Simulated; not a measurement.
# PbSe, a composed functional: a self-consistent calculation at fixed positions

Program: an electronic-structure code (development build), plane waves with its own PAW datasets. The cell is strained, with displaced atoms. It was generated, and needn't be a real material.

## Input

Lengths are in Å, energies in eV and positions fractional. Keys for the starting density, mixing and convergence are left out.

```yaml
crystal:
  lattice:
    - [-0.012453, 3.072076, 3.096353]
    - [3.090582, -0.021099, 3.105]
    - [3.050061, 3.040202, 0.019422]
  atoms:
    - { symbol: Pb, position: [0.020984, 0.008854, 0.972015] }
    - { symbol: Se, position: [0.492724, 0.488978, 0.499813] }
kpoints:
  mp_grid: { grid: [5, 5, 5], shift: [0.5, 0.5, 0.5] }
magnetization:
  spin_polarized: false
scf:
  occupations: { method: fermi_dirac }
  lower_state_search: "off"
hamiltonian:
  pseudopotentials: { kind: paw }
  xc: { exchange: b88, correlation: lda }
basis:
  ecutwfc: 420
```

## Result

- Free energy: -17566.9138 eV per cell, -8783.4569 eV per atom (its zero depends on the PAW datasets)
- Energy extrapolated to zero smearing: -17566.9135 eV per cell
- Valence electrons: 30
- k-points at the start of the run: 63
- Spin: not polarised

Electrons near each atom are the smooth valence density's integral over a sphere (radii in Å: Pb 1.40, Se 1.40). The spheres may overlap, only waves up to 11 Å⁻¹ are summed, and the values aren't ionic charges.

| Atom | Electrons |
|---|---|
| Pb 1 | 11.89 |
| Se 2 | 15.05 |

Long-wave Fourier components of the smooth valence density, as its integral over the cell times exp(-iG·r), in electrons:

| h k l | d, Å | Re | Im |
|---|---|---|---|
| 0 1 0 | 3.581 | -3.39 | -1.32 |
| 1 0 0 | 3.568 | -3.46 | -1.70 |
| 1 1 1 | 3.548 | -3.33 | -1.50 |
| 0 0 1 | 3.519 | -3.53 | 1.49 |
| 1 1 0 | 3.091 | 18.7 | -0.13 |
| 0 1 1 | 3.076 | 18.7 | 1.70 |
| 1 0 1 | 3.066 | 18.7 | 0.86 |
| 1 -1 0 | 2.191 | 13.5 | -0.58 |
| 1 2 1 | 2.190 | 13.3 | 1.23 |
| 2 1 1 | 2.181 | 13.2 | 0.66 |
| 0 1 -1 | 2.173 | 13.2 | -0.55 |
| 1 0 -1 | 2.170 | 13.1 | -1.11 |
| 1 1 2 | 2.153 | 13.1 | 1.77 |
| 0 2 1 | 1.868 | -3.36 | -0.77 |

This state isn't known to be the ground state.
